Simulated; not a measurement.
# Hf4Cd8, r2SCAN: a self-consistent calculation at fixed positions

Program: an electronic-structure code (development build), plane waves with its own PAW datasets. The cell is a known structure type with other elements put in, then strained and with its atoms displaced. It was generated, and needn't be a real material.

## Input

Lengths are in Å, energies in eV and positions fractional. Keys for the starting density, mixing and convergence are left out.

```yaml
crystal:
  lattice:
    - [5.708826, 0.003972, 0.01216]
    - [-2.850973, 4.935624, -0.005733]
    - [0.019995, 0.000659, 9.429879]
  atoms:
    - { symbol: Hf, position: [0.310617, 0.644883, 0.066865] }
    - { symbol: Hf, position: [0.691917, 0.36622, 0.589922] }
    - { symbol: Hf, position: [0.360725, 0.732362, 0.437819] }
    - { symbol: Hf, position: [0.707277, 0.385182, 0.921282] }
    - { symbol: Cd, position: [0.836606, 0.648501, 0.249889] }
    - { symbol: Cd, position: [0.173319, 0.823166, 0.756996] }
    - { symbol: Cd, position: [0.350695, 0.233738, 0.258975] }
    - { symbol: Cd, position: [0.178916, 0.341425, 0.757188] }
    - { symbol: Cd, position: [0.77251, 0.106309, 0.266786] }
    - { symbol: Cd, position: [0.676401, 0.863786, 0.724466] }
    - { symbol: Cd, position: [0.974187, 0.998659, 0.997954] }
    - { symbol: Cd, position: [0.015693, 0.983192, 0.521529] }
kpoints:
  mp_grid: { grid: [4, 4, 2], shift: [0.0, 0.5, 0.5] }
magnetization:
  spin_polarized: false
scf:
  occupations: { method: fermi_dirac }
  lower_state_search: "off"
hamiltonian:
  pseudopotentials: { kind: paw }
  xc: r2scan
basis:
  ecutwfc: 500
```

## Result

- Free energy: -129075.5788 eV per cell, -10756.2982 eV per atom (its zero depends on the PAW datasets)
- Energy extrapolated to zero smearing: -129075.3964 eV per cell
- Valence electrons: 264
- k-points at the start of the run: 16
- Spin: not polarised

Electrons near each atom are the smooth valence density's integral over a sphere (radii in Å: Hf 1.40, Cd 1.40). The spheres may overlap, only waves up to 11 Å⁻¹ are summed, and the values aren't ionic charges.

| Atom | Electrons |
|---|---|
| Hf 1 | 23.63 |
| Hf 2 | 23.71 |
| Hf 3 | 23.69 |
| Hf 4 | 23.70 |
| Cd 5 | 18.87 |
| Cd 6 | 18.96 |
| Cd 7 | 18.86 |
| Cd 8 | 18.91 |
| Cd 9 | 18.89 |
| Cd 10 | 18.98 |
| Cd 11 | 18.83 |
| Cd 12 | 18.95 |

Long-wave Fourier components of the smooth valence density, as its integral over the cell times exp(-iG·r), in electrons:

| h k l | d, Å | Re | Im |
|---|---|---|---|
| 0 0 1 | 9.430 | -3.66 | 8.16 |
| 1 0 0 | 4.945 | 6.71 | 8.06 |
| 1 -1 0 | 4.939 | 3.53 | -1.33 |
| 0 1 0 | 4.938 | 1.37 | 10.2 |
| 0 0 2 | 4.715 | -15.5 | -3.34 |
| 1 0 1 | 4.386 | 6.57 | 8.39 |
| 1 -1 1 | 4.382 | 8.24 | 1.90 |
| 0 1 1 | 4.375 | -11.6 | -6.92 |
| 0 1 -1 | 4.374 | -18.0 | -2.45 |
| 1 0 -1 | 4.373 | 11.4 | -12.4 |
| 1 -1 -1 | 4.369 | -1.68 | 6.57 |
| 1 0 2 | 3.419 | 4.24 | -7.01 |
| 1 -1 2 | 3.417 | -5.54 | -5.95 |
| 0 1 2 | 3.410 | -2.11 | 14.8 |

This state isn't known to be the ground state.
